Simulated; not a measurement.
# Pd3Na2, RPBE: a self-consistent calculation at fixed positions

Program: an electronic-structure code (development build), plane waves with its own PAW datasets. The cell is a crystal's, with a point defect. It was generated, and needn't be a real material.

## Input

Lengths are in Å, energies in eV and positions fractional. Keys for the starting density, mixing and convergence are left out.

```yaml
crystal:
  lattice:
    - [0.013583, 3.756374, 3.723723]
    - [3.779921, 0.009906, 3.7274]
    - [3.794564, 3.774693, -0.004736]
  atoms:
    - { symbol: Pd, position: [0.01103, 0.485118, 0.487618] }
    - { symbol: Pd, position: [0.501177, 0.484685, 0.945842] }
    - { symbol: Pd, position: [0.459852, 0.905383, 0.580187] }
    - { symbol: Na, position: [0.18522, 0.118763, 0.034705] }
    - { symbol: Na, position: [0.82068, 0.903314, 0.84697] }
kpoints:
  mp_grid: { grid: [4, 4, 4], shift: [0.5, 0.5, 0.0] }
magnetization:
  spin_polarized: false
scf:
  occupations: { method: fermi_dirac }
  lower_state_search: "off"
hamiltonian:
  pseudopotentials: { kind: paw }
  xc: rpbe
basis:
  ecutwfc: 420
```

## Result

- Free energy: -23917.6660 eV per cell, -4783.5332 eV per atom (its zero depends on the PAW datasets)
- Energy extrapolated to zero smearing: -23917.6152 eV per cell
- Valence electrons: 72
- k-points at the start of the run: 32
- Spin: not polarised

Electrons near each atom are the smooth valence density's integral over a sphere (radii in Å: Pd 1.40, Na 1.40). The spheres may overlap, only waves up to 11 Å⁻¹ are summed, and the values aren't ionic charges.

| Atom | Electrons |
|---|---|
| Pd 1 | 17.22 |
| Pd 2 | 17.65 |
| Pd 3 | 17.64 |
| Na 4 | 8.38 |
| Na 5 | 8.35 |

Long-wave Fourier components of the smooth valence density, as its integral over the cell times exp(-iG·r), in electrons:

| h k l | d, Å | Re | Im |
|---|---|---|---|
| 0 0 1 | 4.352 | -1.87 | 15.3 |
| 1 1 1 | 4.344 | 30.5 | 9.21 |
| 0 1 0 | 4.329 | -5.18 | 4.52 |
| 1 0 0 | 4.324 | -7.81 | -4.62 |
| 0 1 1 | 3.780 | -8.22 | -3.32 |
| 1 0 1 | 3.760 | -15.4 | -8.74 |
| 1 1 0 | 3.728 | -12.5 | -8.92 |
| 1 1 2 | 2.676 | -23.0 | -0.40 |
| 1 -1 0 | 2.656 | 1.43 | 4.76 |
| 1 0 -1 | 2.655 | -2.71 | 8.23 |
| 1 2 1 | 2.654 | -25.3 | -1.47 |
| 0 1 -1 | 2.651 | 6.86 | -12.0 |
| 2 1 1 | 2.644 | -18.7 | -12.7 |
| 0 1 2 | 2.281 | -9.42 | -14.1 |

This state isn't known to be the ground state.
